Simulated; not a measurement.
# Sr2YO6Re, HSE06: a self-consistent calculation at fixed positions

Program: an electronic-structure code (development build), plane waves with its own PAW datasets. The cell is a known structure type with other elements put in, at an estimated volume. It was generated, and needn't be a real material.

## Input

Lengths are in Å, energies in eV and positions fractional. Keys for the starting density, mixing and convergence are left out.

```yaml
crystal:
  lattice:
    - [0.0, 4.033998, 4.033998]
    - [4.033998, 0.0, 4.033998]
    - [4.033998, 4.033998, 0.0]
  atoms:
    - { symbol: Sr, position: [0.25, 0.25, 0.25] }
    - { symbol: Sr, position: [0.75, 0.75, 0.75] }
    - { symbol: "Y", position: [0.5, 0.5, 0.5] }
    - { symbol: O, position: [0.75, 0.25, 0.25] }
    - { symbol: O, position: [0.25, 0.75, 0.25] }
    - { symbol: O, position: [0.25, 0.75, 0.75] }
    - { symbol: O, position: [0.75, 0.25, 0.75] }
    - { symbol: O, position: [0.25, 0.25, 0.75] }
    - { symbol: O, position: [0.75, 0.75, 0.25] }
    - { symbol: Re, position: [0.0, 0.0, 0.0] }
kpoints:
  mp_grid: { grid: [2, 2, 2], shift: [0, 0, 0] }
magnetization:
  spin_polarized: false
scf:
  occupations: { method: fermi_dirac }
hamiltonian:
  pseudopotentials: { kind: paw }
  xc: hse06
basis:
  ecutwfc: 420
```

## Result

The hybrid ran on the mesh above. Its free energy and density were then corrected to a 4×4×4 mesh, by adding the change that a PBE run showed between the two meshes.

- Free energy: -25225.5691 eV per cell, -2522.5569 eV per atom (its zero depends on the PAW datasets)
- Valence electrons: 82
- k-points at the start of the run: 3
- Spin: not polarised

Electrons near each atom are the smooth valence density's integral over a sphere (radii in Å: Sr 1.40, Y 1.40, O 0.95, Re 1.40). The spheres may overlap, only waves up to 11 Å⁻¹ are summed, and the values aren't ionic charges.

| Atom | Electrons |
|---|---|
| Sr 1 | 7.99 |
| Sr 2 | 7.99 |
| Y 3 | 10.17 |
| O 4 | 5.78 |
| O 5 | 5.78 |
| O 6 | 5.78 |
| O 7 | 5.78 |
| O 8 | 5.78 |
| O 9 | 5.78 |
| Re 10 | 14.00 |

Long-wave Fourier components of the smooth valence density, as its integral over the cell times exp(-iG·r), in electrons:

| h k l | d, Å | Re | Im |
|---|---|---|---|
| 0 0 1 | 4.658 | 3.34 | 0.00 |
| 0 1 0 | 4.658 | 3.34 | 0.00 |
| 1 0 0 | 4.658 | 3.34 | 0.00 |
| 1 1 1 | 4.658 | 3.34 | 0.00 |
| 0 1 1 | 4.034 | 15.5 | 0.00 |
| 1 0 1 | 4.034 | 15.5 | 0.00 |
| 1 1 0 | 4.034 | 15.5 | 0.00 |
| 0 1 -1 | 2.853 | 12.5 | 0.00 |
| 1 0 -1 | 2.853 | 12.5 | 0.00 |
| 1 1 2 | 2.853 | 12.5 | 0.00 |
| 1 2 1 | 2.853 | 12.5 | 0.00 |
| 1 -1 0 | 2.853 | 12.5 | 0.00 |
| 2 1 1 | 2.853 | 12.5 | 0.00 |
| 0 1 2 | 2.433 | 2.13 | 0.00 |

This state isn't known to be the ground state.
